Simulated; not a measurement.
# Ga4La4, PBE: a self-consistent calculation at fixed positions

Program: an electronic-structure code (development build), plane waves with its own PAW datasets. The cell is a known structure type with other elements put in, at an estimated volume. It was generated, and needn't be a real material.

## Input

Lengths are in Å, energies in eV and positions fractional. Keys for the starting density, mixing and convergence are left out.

```yaml
crystal:
  lattice:
    - [4.56686, 0.0, 0.0]
    - [2.28343, -6.894867, 0.0]
    - [0.0, 0.0, -6.75663]
  atoms:
    - { symbol: Ga, position: [0.40206, 0.19588, 0.44428] }
    - { symbol: Ga, position: [0.59794, 0.80412, 0.94428] }
    - { symbol: Ga, position: [0.59794, 0.80412, 0.55572] }
    - { symbol: Ga, position: [0.40206, 0.19588, 0.05572] }
    - { symbol: La, position: [0.04827, 0.90346, 0.25] }
    - { symbol: La, position: [0.95173, 0.09654, 0.75] }
    - { symbol: La, position: [0.22565, 0.5487, 0.75] }
    - { symbol: La, position: [0.77435, 0.4513, 0.25] }
kpoints:
  mp_grid: { grid: [4, 3, 3], shift: [0.5, 0.0, 0.5] }
magnetization:
  spin_polarized: false
scf:
  occupations: { method: fermi_dirac }
  lower_state_search: "off"
hamiltonian:
  pseudopotentials: { kind: paw }
  xc: pbe
basis:
  ecutwfc: 420
```

## Result

- Free energy: -40137.1432 eV per cell, -5017.1429 eV per atom (its zero depends on the PAW datasets)
- Energy extrapolated to zero smearing: -40137.0138 eV per cell
- Valence electrons: 96
- k-points at the start of the run: 12
- Spin: not polarised

Electrons near each atom are the smooth valence density's integral over a sphere (radii in Å: Ga 1.40, La 1.40). The spheres may overlap, only waves up to 11 Å⁻¹ are summed, and the values aren't ionic charges.

| Atom | Electrons |
|---|---|
| Ga 1 | 12.12 |
| Ga 2 | 12.12 |
| Ga 3 | 12.12 |
| Ga 4 | 12.12 |
| La 5 | 8.26 |
| La 6 | 8.26 |
| La 7 | 8.25 |
| La 8 | 8.25 |

Long-wave Fourier components of the smooth valence density, as its integral over the cell times exp(-iG·r), in electrons:

| h k l | d, Å | Re | Im |
|---|---|---|---|
| 0 1 0 | 6.895 | 13.8 | 0.00 |
| 0 1 1 | 4.826 | -10.6 | 0.00 |
| 0 1 -1 | 4.826 | 10.6 | 0.00 |
| 1 0 0 | 4.335 | -20.8 | 0.00 |
| 1 1 0 | 4.335 | -20.8 | 0.00 |
| 1 0 1 | 3.649 | -0.54 | 0.00 |
| 1 0 -1 | 3.649 | 0.54 | 0.00 |
| 1 1 1 | 3.649 | 0.54 | 0.00 |
| 1 1 -1 | 3.649 | -0.54 | 0.00 |
| 0 2 0 | 3.447 | -19.2 | 0.00 |
| 0 0 2 | 3.378 | 10.7 | 0.00 |
| 1 2 0 | 3.240 | 12.0 | 0.00 |
| 1 -1 0 | 3.240 | 12.0 | 0.00 |
| 0 2 1 | 3.071 | 4.68 | 0.00 |

This state isn't known to be the ground state.
